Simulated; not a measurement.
# Tl5Ni2O2, PBE0: a self-consistent calculation at fixed positions

Program: an electronic-structure code (development build), plane waves with its own PAW datasets. The cell is a crystal's, with a point defect. It was generated, and needn't be a real material.

## Input

Lengths are in Å, energies in eV and positions fractional. Keys for the starting density, mixing and convergence are left out.

```yaml
crystal:
  lattice:
    - [3.199484, 5.669698, 0.130079]
    - [-3.283936, 5.718456, 0.091873]
    - [0.034, 0.114036, 5.761688]
  atoms:
    - { symbol: Tl, position: [0.16806, 0.164678, 0.252771] }
    - { symbol: Tl, position: [0.842959, 0.316422, 0.750242] }
    - { symbol: Tl, position: [0.8318, 0.84496, 0.748322] }
    - { symbol: Tl, position: [0.148794, 0.691635, 0.254777] }
    - { symbol: Tl, position: [0.320278, 0.845147, 0.742341] }
    - { symbol: Ni, position: [0.655673, 0.666757, 0.243792] }
    - { symbol: Ni, position: [0.315734, 0.341802, 0.740792] }
    - { symbol: O, position: [0.999069, 0.005235, 0.009257] }
    - { symbol: O, position: [0.000724, 0.99655, 0.501954] }
kpoints:
  mp_grid: { grid: [2, 2, 2], shift: [0, 0, 0] }
magnetization:
  spin_polarized: false
scf:
  occupations: { method: fermi_dirac }
hamiltonian:
  pseudopotentials: { kind: paw }
  xc: pbe0
basis:
  ecutwfc: 420
```

## Result

The hybrid ran on the mesh above. Its free energy and density were then corrected to a 3×3×3 mesh, by adding the change that a PBE run showed between the two meshes.

- Free energy: -70024.1727 eV per cell, -7780.4636 eV per atom (its zero depends on the PAW datasets)
- Valence electrons: 113
- k-points at the start of the run: 8
- Spin: not polarised

Electrons near each atom are the smooth valence density's integral over a sphere (radii in Å: Tl 1.40, Ni 1.38, O 0.95). The spheres may overlap, only waves up to 11 Å⁻¹ are summed, and the values aren't ionic charges.

| Atom | Electrons |
|---|---|
| Tl 1 | 11.21 |
| Tl 2 | 11.27 |
| Tl 3 | 11.26 |
| Tl 4 | 11.27 |
| Tl 5 | 11.28 |
| Ni 6 | 17.01 |
| Ni 7 | 17.07 |
| O 8 | 5.64 |
| O 9 | 5.69 |

Long-wave Fourier components of the smooth valence density, as its integral over the cell times exp(-iG·r), in electrons:

| h k l | d, Å | Re | Im |
|---|---|---|---|
| 0 0 1 | 5.758 | -1.42 | 10.4 |
| 1 1 0 | 5.690 | 1.61 | -9.89 |
| 0 1 0 | 5.670 | 3.09 | 8.98 |
| 1 0 0 | 5.596 | 13.2 | -10.6 |
| 1 1 1 | 4.130 | -19.5 | 1.73 |
| 1 0 1 | 4.074 | 4.43 | -0.02 |
| 0 1 1 | 4.058 | 19.9 | 4.47 |
| 0 1 -1 | 4.022 | -20.0 | -3.59 |
| 1 1 -1 | 3.970 | 19.3 | -4.21 |
| 1 0 -1 | 3.954 | -4.75 | 4.02 |
| 1 2 0 | 3.296 | 15.7 | 1.67 |
| 2 1 0 | 3.252 | 30.0 | 4.61 |
| 1 -1 0 | 3.241 | 30.4 | 2.08 |
| 1 2 1 | 2.896 | 2.33 | 5.95 |

This state isn't known to be the ground state.
